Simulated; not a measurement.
# Ce2Pt2Si4, r2SCAN: a self-consistent calculation at fixed positions

Program: an electronic-structure code (development build), plane waves with its own PAW datasets. The cell is strained, with displaced atoms. It was generated, and needn't be a real material.

## Input

Lengths are in Å, energies in eV and positions fractional. Keys for the starting density, mixing and convergence are left out.

```yaml
crystal:
  lattice:
    - [4.088299, 0.0119, 0.07678]
    - [2.020951, -8.079329, 0.151912]
    - [-0.075884, 0.057556, -4.202868]
  atoms:
    - { symbol: Ce, position: [0.114664, 0.770243, 0.759439] }
    - { symbol: Ce, position: [0.888054, 0.211788, 0.24108] }
    - { symbol: Pt, position: [0.364366, 0.365398, 0.736875] }
    - { symbol: Pt, position: [0.751902, 0.609658, 0.231076] }
    - { symbol: Si, position: [0.793924, 0.515242, 0.81949] }
    - { symbol: Si, position: [0.308632, 0.518103, 0.240674] }
    - { symbol: Si, position: [0.497525, 0.094334, 0.779367] }
    - { symbol: Si, position: [0.479861, 0.909048, 0.212602] }
kpoints:
  mp_grid: { grid: [5, 3, 4], shift: [0.5, 0.0, 0.0] }
magnetization:
  spin_polarized: false
scf:
  occupations: { method: fermi_dirac }
  lower_state_search: standard
hamiltonian:
  pseudopotentials: { kind: paw }
  xc: r2scan
basis:
  ecutwfc: 500
```

## Result

- Free energy: -40812.1141 eV per cell, -5101.5143 eV per atom (its zero depends on the PAW datasets)
- Energy extrapolated to zero smearing: -40811.9897 eV per cell
- Valence electrons: 76
- k-points at the start of the run: 31
- Spin: not polarised

Electrons near each atom are the smooth valence density's integral over a sphere (radii in Å: Ce 1.40, Pt 1.40, Si 1.40). The spheres may overlap, only waves up to 11 Å⁻¹ are summed, and the values aren't ionic charges.

| Atom | Electrons |
|---|---|
| Ce 1 | 9.48 |
| Ce 2 | 9.39 |
| Pt 3 | 17.63 |
| Pt 4 | 18.15 |
| Si 5 | 5.40 |
| Si 6 | 4.61 |
| Si 7 | 3.75 |
| Si 8 | 3.47 |

Long-wave Fourier components of the smooth valence density, as its integral over the cell times exp(-iG·r), in electrons:

| h k l | d, Å | Re | Im |
|---|---|---|---|
| 0 1 0 | 8.083 | -21.2 | -1.04 |
| 0 0 1 | 4.199 | 3.34 | -0.09 |
| 0 2 0 | 4.041 | -6.19 | -2.15 |
| 1 0 0 | 3.968 | -2.53 | 2.99 |
| 1 1 0 | 3.955 | -2.75 | 3.30 |
| 0 1 -1 | 3.770 | -8.05 | 1.15 |
| 0 1 1 | 3.685 | 6.95 | 2.76 |
| 1 -1 0 | 3.266 | 11.5 | -9.04 |
| 1 2 0 | 3.246 | 15.3 | -4.92 |
| 0 2 -1 | 2.953 | 22.8 | 1.59 |
| 1 1 -1 | 2.943 | 22.7 | -6.57 |
| 1 0 -1 | 2.927 | -21.5 | 8.82 |
| 0 2 1 | 2.872 | -21.2 | -5.98 |
| 1 0 1 | 2.843 | 22.1 | -4.13 |

This state isn't known to be the ground state.
